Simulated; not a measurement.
# Zn2Ag2, a composed functional: a self-consistent calculation at fixed positions

Program: an electronic-structure code (development build), plane waves with its own PAW datasets. The cell is strained, with displaced atoms. It was generated, and needn't be a real material.

## Input

Lengths are in Å, energies in eV and positions fractional. Keys for the starting density, mixing and convergence are left out.

```yaml
crystal:
  lattice:
    - [3.020787, -0.03207, -3.106733]
    - [-0.016512, 3.076435, 0.015558]
    - [3.195873, -0.000954, 3.281819]
  atoms:
    - { symbol: Zn, position: [0.008975, 0.494641, 0.40789] }
    - { symbol: Zn, position: [0.529223, 0.44381, 0.028982] }
    - { symbol: Ag, position: [0.033254, 0.034431, 0.021713] }
    - { symbol: Ag, position: [0.469994, 0.939034, 0.426597] }
kpoints:
  mp_grid: { grid: [4, 6, 4], shift: [0.0, 0.5, 0.0] }
magnetization:
  spin_polarized: false
scf:
  occupations: { method: fermi_dirac, width: 0.0111 }
  lower_state_search: "off"
hamiltonian:
  pseudopotentials: { kind: paw }
  xc: { exchange: { pbe: 0.24, b88: 0.76 }, correlation: lda }
basis:
  ecutwfc: 420
```

## Result

- Free energy: -22031.2435 eV per cell, -5507.8109 eV per atom (its zero depends on the PAW datasets)
- Energy extrapolated to zero smearing: -22031.2430 eV per cell
- Valence electrons: 62
- k-points at the start of the run: 48
- Spin: not polarised

Electrons near each atom are the smooth valence density's integral over a sphere (radii in Å: Zn 1.40, Ag 1.40). The spheres may overlap, only waves up to 11 Å⁻¹ are summed, and the values aren't ionic charges.

| Atom | Electrons |
|---|---|
| Zn 1 | 11.71 |
| Zn 2 | 11.61 |
| Ag 3 | 18.47 |
| Ag 4 | 18.40 |

Long-wave Fourier components of the smooth valence density, as its integral over the cell times exp(-iG·r), in electrons:

| h k l | d, Å | Re | Im |
|---|---|---|---|
| 0 0 1 | 4.579 | 2.98 | -16.5 |
| 1 0 0 | 4.331 | 0.09 | -4.85 |
| 1 0 -1 | 3.190 | 10.1 | 0.71 |
| 1 0 1 | 3.105 | 6.99 | 2.25 |
| 0 1 0 | 3.076 | 7.90 | -1.22 |
| 0 1 -1 | 2.554 | -0.04 | -7.92 |
| 0 1 1 | 2.553 | 1.75 | -9.03 |
| 1 -1 0 | 2.526 | -0.84 | -1.01 |
| 1 1 0 | 2.491 | 0.65 | -8.87 |
| 0 0 2 | 2.290 | 24.9 | 9.14 |
| 1 -1 -1 | 2.226 | 29.0 | -11.2 |
| 1 1 -1 | 2.203 | 30.6 | -3.18 |
| 1 -1 1 | 2.197 | 29.6 | -0.03 |
| 1 1 1 | 2.173 | 25.2 | 6.52 |

This state isn't known to be the ground state.
